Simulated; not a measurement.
# K2CdSe2O6, PBE: a self-consistent calculation at fixed positions

Program: an electronic-structure code (development build), plane waves with its own PAW datasets. The cell is disordered. It was generated, and needn't be a real material.

## Input

Lengths are in Å, energies in eV and positions fractional. Keys for the starting density, mixing and convergence are left out.

```yaml
crystal:
  lattice:
    - [5.616021, 0.100602, -0.226297]
    - [-0.185746, 5.43641, 0.370941]
    - [0.200434, 0.542885, 6.467282]
  atoms:
    - { symbol: K, position: [0.642265, 0.440531, 0.634927] }
    - { symbol: K, position: [0.173469, 0.89664, 0.520645] }
    - { symbol: Cd, position: [0.759004, 0.185154, 0.213814] }
    - { symbol: Se, position: [0.011197, 0.792976, 0.986121] }
    - { symbol: Se, position: [0.550665, 0.63337, 0.057383] }
    - { symbol: O, position: [0.279815, 0.339898, 0.032791] }
    - { symbol: O, position: [0.374267, 0.326071, 0.304356] }
    - { symbol: O, position: [0.348634, 0.025787, 0.963377] }
    - { symbol: O, position: [0.808159, 0.743684, 0.282158] }
    - { symbol: O, position: [0.681281, 0.928023, 0.723522] }
    - { symbol: O, position: [0.057948, 0.315601, 0.834832] }
kpoints:
  mp_grid: { grid: [3, 4, 3], shift: [0.5, 0.0, 0.0] }
magnetization:
  spin_polarized: false
scf:
  occupations: { method: fermi_dirac }
  lower_state_search: "off"
hamiltonian:
  pseudopotentials: { kind: paw }
  xc: pbe
basis:
  ecutwfc: 420
```

## Result

- Free energy: -25656.4981 eV per cell, -2332.4089 eV per atom (its zero depends on the PAW datasets)
- Energy extrapolated to zero smearing: -25656.3948 eV per cell
- Valence electrons: 106
- k-points at the start of the run: 19
- Spin: not polarised

Electrons near each atom are the smooth valence density's integral over a sphere (radii in Å: K 1.40, Cd 1.40, Se 1.40, O 0.95). The spheres may overlap, only waves up to 11 Å⁻¹ are summed, and the values aren't ionic charges.

| Atom | Electrons |
|---|---|
| K 1 | 7.88 |
| K 2 | 7.83 |
| Cd 3 | 18.50 |
| Se 4 | 14.59 |
| Se 5 | 14.73 |
| O 6 | 5.31 |
| O 7 | 5.40 |
| O 8 | 5.31 |
| O 9 | 5.46 |
| O 10 | 5.34 |
| O 11 | 5.32 |

Long-wave Fourier components of the smooth valence density, as its integral over the cell times exp(-iG·r), in electrons:

| h k l | d, Å | Re | Im |
|---|---|---|---|
| 0 0 1 | 6.420 | 29.1 | -14.7 |
| 1 0 0 | 5.620 | -2.84 | 14.6 |
| 0 1 0 | 5.390 | 2.85 | 1.87 |
| 0 1 1 | 4.471 | -12.1 | 8.71 |
| 1 0 -1 | 4.239 | -10.8 | -6.69 |
| 1 0 1 | 4.218 | 13.2 | 3.45 |
| 1 -1 0 | 3.925 | 11.8 | -7.07 |
| 1 1 0 | 3.856 | 13.3 | 5.85 |
| 0 1 -1 | 3.853 | 5.65 | 7.46 |
| 1 -1 -1 | 3.531 | 4.72 | 4.33 |
| 1 1 1 | 3.468 | 6.70 | -9.22 |
| 0 0 2 | 3.210 | 4.95 | -10.8 |
| 1 -1 1 | 3.193 | 10.8 | 4.71 |
| 1 1 -1 | 3.163 | -12.0 | 12.5 |

This state isn't known to be the ground state.
